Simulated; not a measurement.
# OF2, a composed functional: a self-consistent calculation at fixed positions

Program: an electronic-structure code (development build), plane waves with its own PAW datasets. The system is an isolated atom, molecule or cluster in a periodic box.

## Input

Lengths are in Å, energies in eV and positions fractional. Keys for the starting density, mixing and convergence are left out.

```yaml
crystal:
  lattice:
    - [8.818349, 0.0, 0.0]
    - [0.0, 8.04599, 0.0]
    - [0.0, 0.0, 8.910592]
  atoms:
    - { symbol: O, position: [0.438977469, 0.531380635, 0.558350252] }
    - { symbol: F, position: [0.427575124, 0.468619365, 0.423148854] }
    - { symbol: F, position: [0.572424876, 0.506903231, 0.576851146] }
kpoints:
  mp_grid: { grid: [1, 1, 1], shift: [0, 0, 0] }
magnetization:
  spin_polarized: false
scf:
  occupations: { method: fixed }
hamiltonian:
  pseudopotentials: { kind: paw }
  xc: { exchange: pbe, correlation: pbe, exx: { coeff: 0.059 } }
basis:
  ecutwfc: 420
```

## Result

- Free energy: -2174.4809 eV per cell, -724.8270 eV per atom (its zero depends on the PAW datasets)
- Valence electrons: 20
- k-points at the start of the run: 1
- Spin: not polarised

Electrons near each atom are the smooth valence density's integral over a sphere (radii in Å: O 0.95, F 0.96). The spheres may overlap, only waves up to 11 Å⁻¹ are summed, and the values aren't ionic charges.

| Atom | Electrons |
|---|---|
| O 1 | 6.41 |
| F 2 | 6.90 |
| F 3 | 7.15 |

Long-wave Fourier components of the smooth valence density, as its integral over the cell times exp(-iG·r), in electrons:

| h k l | d, Å | Re | Im |
|---|---|---|---|
| 0 0 1 | 8.911 | -17.3 | 2.02 |
| 1 0 0 | 8.818 | -17.4 | -2.16 |
| 0 1 0 | 8.046 | -18.8 | 0.07 |
| 1 0 1 | 6.268 | 13.2 | 0.14 |
| 1 0 -1 | 6.268 | 17.1 | 3.72 |
| 0 1 1 | 5.972 | 15.2 | -2.04 |
| 0 1 -1 | 5.972 | 17.4 | 1.83 |
| 1 1 0 | 5.944 | 16.2 | 1.87 |
| 1 -1 0 | 5.944 | 16.7 | 2.04 |
| 1 1 1 | 4.945 | -11.2 | 0.42 |
| 1 1 -1 | 4.945 | -16.9 | -3.68 |
| 1 -1 1 | 4.945 | -13.6 | -0.48 |
| 1 -1 -1 | 4.945 | -15.4 | -3.24 |
| 0 0 2 | 4.455 | 10.7 | -3.33 |

This state isn't known to be the ground state.
